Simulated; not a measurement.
# Mg2Lu4Se8, PBEsol: a self-consistent calculation at fixed positions

Program: an electronic-structure code (development build), plane waves with its own PAW datasets. The cell is a known structure type with other elements put in, at an estimated volume. It was generated, and needn't be a real material.

## Input

Lengths are in Å, energies in eV and positions fractional. Keys for the starting density, mixing and convergence are left out.

```yaml
crystal:
  lattice:
    - [0.0, 5.689615, 5.689615]
    - [5.689615, 0.0, 5.689615]
    - [5.689615, 5.689615, 0.0]
  atoms:
    - { symbol: Mg, position: [0.0, 0.0, 0.0] }
    - { symbol: Mg, position: [0.25, 0.25, 0.25] }
    - { symbol: Lu, position: [0.625, 0.625, 0.625] }
    - { symbol: Lu, position: [0.125, 0.625, 0.625] }
    - { symbol: Lu, position: [0.625, 0.625, 0.125] }
    - { symbol: Lu, position: [0.625, 0.125, 0.625] }
    - { symbol: Se, position: [0.373, 0.373, 0.373] }
    - { symbol: Se, position: [0.369, 0.877, 0.877] }
    - { symbol: Se, position: [0.373, 0.373, 0.881] }
    - { symbol: Se, position: [0.877, 0.369, 0.877] }
    - { symbol: Se, position: [0.881, 0.373, 0.373] }
    - { symbol: Se, position: [0.877, 0.877, 0.877] }
    - { symbol: Se, position: [0.373, 0.881, 0.373] }
    - { symbol: Se, position: [0.877, 0.877, 0.369] }
kpoints:
  mp_grid: { grid: [3, 3, 3], shift: [0.0, 0.0, 0.0] }
magnetization:
  spin_polarized: false
scf:
  occupations: { method: fermi_dirac }
  lower_state_search: "off"
hamiltonian:
  pseudopotentials: { kind: paw }
  xc: pbesol
basis:
  ecutwfc: 420
```

## Result

- Free energy: -105685.3624 eV per cell, -7548.9545 eV per atom (its zero depends on the PAW datasets)
- Energy extrapolated to zero smearing: -105685.3619 eV per cell
- Valence electrons: 248
- k-points at the start of the run: 4
- Spin: not polarised

Electrons near each atom are the smooth valence density's integral over a sphere (radii in Å: Mg 1.40, Lu 1.40, Se 1.40). The spheres may overlap, only waves up to 11 Å⁻¹ are summed, and the values aren't ionic charges.

| Atom | Electrons |
|---|---|
| Mg 1 | 9.28 |
| Mg 2 | 9.28 |
| Lu 3 | 22.70 |
| Lu 4 | 22.70 |
| Lu 5 | 22.70 |
| Lu 6 | 22.70 |
| Se 7 | 15.13 |
| Se 8 | 15.13 |
| Se 9 | 15.13 |
| Se 10 | 15.13 |
| Se 11 | 15.13 |
| Se 12 | 15.13 |
| Se 13 | 15.13 |
| Se 14 | 15.13 |

Long-wave Fourier components of the smooth valence density, as its integral over the cell times exp(-iG·r), in electrons:

| h k l | d, Å | Re | Im |
|---|---|---|---|
| 0 0 1 | 6.570 | -21.4 | 21.4 |
| 0 1 0 | 6.570 | -21.4 | 21.4 |
| 1 0 0 | 6.570 | -21.4 | 21.4 |
| 1 1 1 | 6.570 | -21.4 | -21.4 |
| 0 1 -1 | 4.023 | 15.7 | 0.00 |
| 1 0 -1 | 4.023 | 15.7 | 0.00 |
| 1 1 2 | 4.023 | 15.7 | 0.00 |
| 1 -1 0 | 4.023 | 15.7 | 0.00 |
| 1 2 1 | 4.023 | 15.7 | 0.00 |
| 2 1 1 | 4.023 | 15.7 | 0.00 |
| 0 1 2 | 3.431 | 33.9 | 33.9 |
| 0 2 1 | 3.431 | 33.9 | 33.9 |
| 1 0 2 | 3.431 | 33.9 | 33.9 |
| 1 1 -1 | 3.431 | 33.9 | -33.9 |

This state isn't known to be the ground state.
